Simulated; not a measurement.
# BaAg5, PBE: a self-consistent calculation at fixed positions

Program: an electronic-structure code (development build), plane waves with its own PAW datasets. The cell is disordered. It was generated, and needn't be a real material.

## Input

Lengths are in Å, energies in eV and positions fractional. Keys for the starting density, mixing and convergence are left out.

```yaml
crystal:
  lattice:
    - [5.524712, -0.333083, -0.47818]
    - [0.399943, 5.164362, -0.58124]
    - [-0.645607, 0.406152, 5.150539]
  atoms:
    - { symbol: Ba, position: [0.271942, 0.969333, 0.191829] }
    - { symbol: Ag, position: [0.690455, 0.906454, 0.867334] }
    - { symbol: Ag, position: [0.930138, 0.47851, 0.109184] }
    - { symbol: Ag, position: [0.505947, 0.430713, 0.676529] }
    - { symbol: Ag, position: [0.044997, 0.649375, 0.652985] }
    - { symbol: Ag, position: [0.822832, 0.127804, 0.449649] }
kpoints:
  mp_grid: { grid: [4, 4, 4], shift: [0.5, 0.5, 0.0] }
magnetization:
  spin_polarized: false
scf:
  occupations: { method: fermi_dirac }
  lower_state_search: "off"
hamiltonian:
  pseudopotentials: { kind: paw }
  xc: pbe
basis:
  ecutwfc: 420
```

## Result

- Free energy: -43901.9952 eV per cell, -7316.9992 eV per atom (its zero depends on the PAW datasets)
- Energy extrapolated to zero smearing: -43901.9502 eV per cell
- Valence electrons: 105
- k-points at the start of the run: 32
- Spin: not polarised

Electrons near each atom are the smooth valence density's integral over a sphere (radii in Å: Ba 1.40, Ag 1.40). The spheres may overlap, only waves up to 11 Å⁻¹ are summed, and the values aren't ionic charges.

| Atom | Electrons |
|---|---|
| Ba 1 | 7.40 |
| Ag 2 | 18.09 |
| Ag 3 | 18.07 |
| Ag 4 | 18.01 |
| Ag 5 | 18.07 |
| Ag 6 | 18.08 |

Long-wave Fourier components of the smooth valence density, as the integral over the cell of the density times exp(-iG·r), in electrons:

| h k l | d, Å | Re | Im |
|---|---|---|---|
| 1 0 0 | 5.427 | 14.7 | 26.6 |
| 0 1 0 | 5.207 | -9.30 | 2.69 |
| 0 0 1 | 5.083 | -6.21 | 18.6 |
| 1 0 -1 | 4.179 | 2.83 | 17.7 |
| 1 1 0 | 3.791 | -1.58 | 19.4 |
| 1 -1 0 | 3.724 | -15.7 | 3.52 |
| 0 1 -1 | 3.708 | 13.5 | 18.3 |
| 0 1 1 | 3.571 | -13.6 | 1.96 |
| 1 0 1 | 3.370 | -4.14 | -12.4 |
| 1 1 -1 | 3.333 | -3.32 | -17.6 |
| 1 -1 -1 | 3.190 | -3.78 | -14.7 |
| 1 -1 1 | 2.847 | -2.27 | 13.2 |
| 1 1 1 | 2.811 | -52.1 | -11.5 |
| 2 0 0 | 2.713 | 10.6 | 3.87 |

This state isn't known to be the ground state.
